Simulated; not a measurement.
# Pb2Cd2Ag2, PBE: a self-consistent calculation at fixed positions

Program: an electronic-structure code (development build), plane waves with its own PAW datasets. The cell is a known structure type with other elements put in, at an estimated volume. It was generated, and needn't be a real material.

## Input

Lengths are in Å, energies in eV and positions fractional. Keys for the starting density, mixing and convergence are left out.

```yaml
crystal:
  lattice:
    - [2.328302, 4.032734, 0.0]
    - [-2.328302, 4.032734, 0.0]
    - [0.0, 0.0, 8.598689]
  atoms:
    - { symbol: Pb, position: [0.3333, 0.3334, 0.75] }
    - { symbol: Pb, position: [0.6666, 0.6667, 0.25] }
    - { symbol: Cd, position: [0.3333, 0.3334, 0.25] }
    - { symbol: Cd, position: [0.6666, 0.6667, 0.75] }
    - { symbol: Ag, position: [0.0, 0.0, 0.0] }
    - { symbol: Ag, position: [0.0, 0.0, 0.5] }
kpoints:
  mp_grid: { grid: [5, 5, 2], shift: [0.0, 0.0, 0.5] }
magnetization:
  spin_polarized: false
scf:
  occupations: { method: fermi_dirac }
  lower_state_search: "off"
hamiltonian:
  pseudopotentials: { kind: paw }
  xc: pbe
basis:
  ecutwfc: 420
```

## Result

- Free energy: -55499.9128 eV per cell, -9249.9855 eV per atom (its zero depends on the PAW datasets)
- Energy extrapolated to zero smearing: -55499.8508 eV per cell
- Valence electrons: 106
- k-points at the start of the run: 9
- Spin: not polarised

Electrons near each atom are the smooth valence density's integral over a sphere (radii in Å: Pb 1.40, Cd 1.40, Ag 1.40). The spheres may overlap, only waves up to 11 Å⁻¹ are summed, and the values aren't ionic charges.

| Atom | Electrons |
|---|---|
| Pb 1 | 12.12 |
| Pb 2 | 12.12 |
| Cd 3 | 18.84 |
| Cd 4 | 18.84 |
| Ag 5 | 17.83 |
| Ag 6 | 17.83 |

Long-wave Fourier components of the smooth valence density, as its integral over the cell times exp(-iG·r), in electrons:

| h k l | d, Å | Re | Im |
|---|---|---|---|
| 0 0 2 | 4.299 | -21.6 | 0.00 |
| 0 1 0 | 4.033 | 4.58 | 0.01 |
| 1 0 0 | 4.033 | 4.58 | -0.01 |
| 1 1 0 | 4.033 | 4.60 | 0.00 |
| 0 1 1 | 3.651 | -10.6 | 0.00 |
| 0 1 -1 | 3.651 | 10.6 | 0.00 |
| 1 0 1 | 3.651 | -10.6 | 0.00 |
| 1 0 -1 | 3.651 | 10.6 | 0.00 |
| 1 1 1 | 3.651 | 10.6 | 0.00 |
| 1 1 -1 | 3.651 | -10.6 | 0.00 |
| 0 1 2 | 2.941 | 45.4 | -0.01 |
| 0 1 -2 | 2.941 | 45.4 | -0.01 |
| 1 0 2 | 2.941 | 45.4 | 0.01 |
| 1 0 -2 | 2.941 | 45.4 | 0.01 |

This state isn't known to be the ground state.
